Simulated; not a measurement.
# In2Ce4Si4, PBE: a self-consistent calculation at fixed positions

Program: an electronic-structure code (development build), plane waves with its own PAW datasets. The cell is a known structure type with other elements put in, then strained and with its atoms displaced. It was generated, and needn't be a real material.

## Input

Lengths are in Å, energies in eV and positions fractional. Keys for the starting density, mixing and convergence are left out.

```yaml
crystal:
  lattice:
    - [7.419471, 0.075913, 0.079629]
    - [0.075913, 7.561407, 0.189837]
    - [0.046126, 0.109967, 4.334953]
  atoms:
    - { symbol: In, position: [0.994177, 0.99317, 0.008323] }
    - { symbol: In, position: [0.486153, 0.505561, 0.008238] }
    - { symbol: Ce, position: [0.184151, 0.680375, 0.484749] }
    - { symbol: Ce, position: [0.316288, 0.179437, 0.500911] }
    - { symbol: Ce, position: [0.819172, 0.321394, 0.525999] }
    - { symbol: Ce, position: [0.678743, 0.822326, 0.49293] }
    - { symbol: Si, position: [0.384883, 0.885021, 0.002535] }
    - { symbol: Si, position: [0.116592, 0.385653, 0.999146] }
    - { symbol: Si, position: [0.620734, 0.125389, 0.999307] }
    - { symbol: Si, position: [0.885096, 0.618853, 0.992335] }
kpoints:
  mp_grid: { grid: [3, 3, 4], shift: [0.0, 0.5, 0.5] }
magnetization:
  spin_polarized: false
scf:
  occupations: { method: fermi_dirac, width: 0.0155 }
  lower_state_search: "off"
hamiltonian:
  pseudopotentials: { kind: paw }
  xc: pbe
basis:
  ecutwfc: 420
```

## Result

- Free energy: -40046.8200 eV per cell, -4004.6820 eV per atom (its zero depends on the PAW datasets)
- Energy extrapolated to zero smearing: -40046.8078 eV per cell
- Valence electrons: 90
- k-points at the start of the run: 18
- Spin: not polarised

Electrons near each atom are the smooth valence density's integral over a sphere (radii in Å: In 1.40, Ce 1.40, Si 1.40). The spheres may overlap, only waves up to 11 Å⁻¹ are summed, and the values aren't ionic charges.

| Atom | Electrons |
|---|---|
| In 1 | 11.46 |
| In 2 | 11.47 |
| Ce 3 | 9.33 |
| Ce 4 | 9.32 |
| Ce 5 | 9.33 |
| Ce 6 | 9.33 |
| Si 7 | 3.30 |
| Si 8 | 3.33 |
| Si 9 | 3.29 |
| Si 10 | 3.31 |

Long-wave Fourier components of the smooth valence density, as its integral over the cell times exp(-iG·r), in electrons:

| h k l | d, Å | Re | Im |
|---|---|---|---|
| 0 1 0 | 7.553 | -0.01 | 0.83 |
| 1 0 0 | 7.417 | -0.04 | -0.75 |
| 1 1 0 | 5.344 | 9.34 | 1.19 |
| 1 -1 0 | 5.241 | 8.94 | 1.46 |
| 0 0 1 | 4.330 | -0.72 | -0.71 |
| 0 1 1 | 3.841 | 1.67 | 0.20 |
| 0 2 0 | 3.776 | 2.74 | 0.29 |
| 1 0 1 | 3.773 | -1.14 | 0.16 |
| 2 0 0 | 3.709 | 2.22 | 2.10 |
| 1 0 -1 | 3.706 | 1.51 | -0.59 |
| 0 1 -1 | 3.678 | -1.93 | 0.96 |
| 1 1 1 | 3.450 | 18.8 | 0.84 |
| 1 2 0 | 3.392 | -11.4 | 0.84 |
| 1 -1 -1 | 3.372 | 16.8 | 2.07 |

This state isn't known to be the ground state.
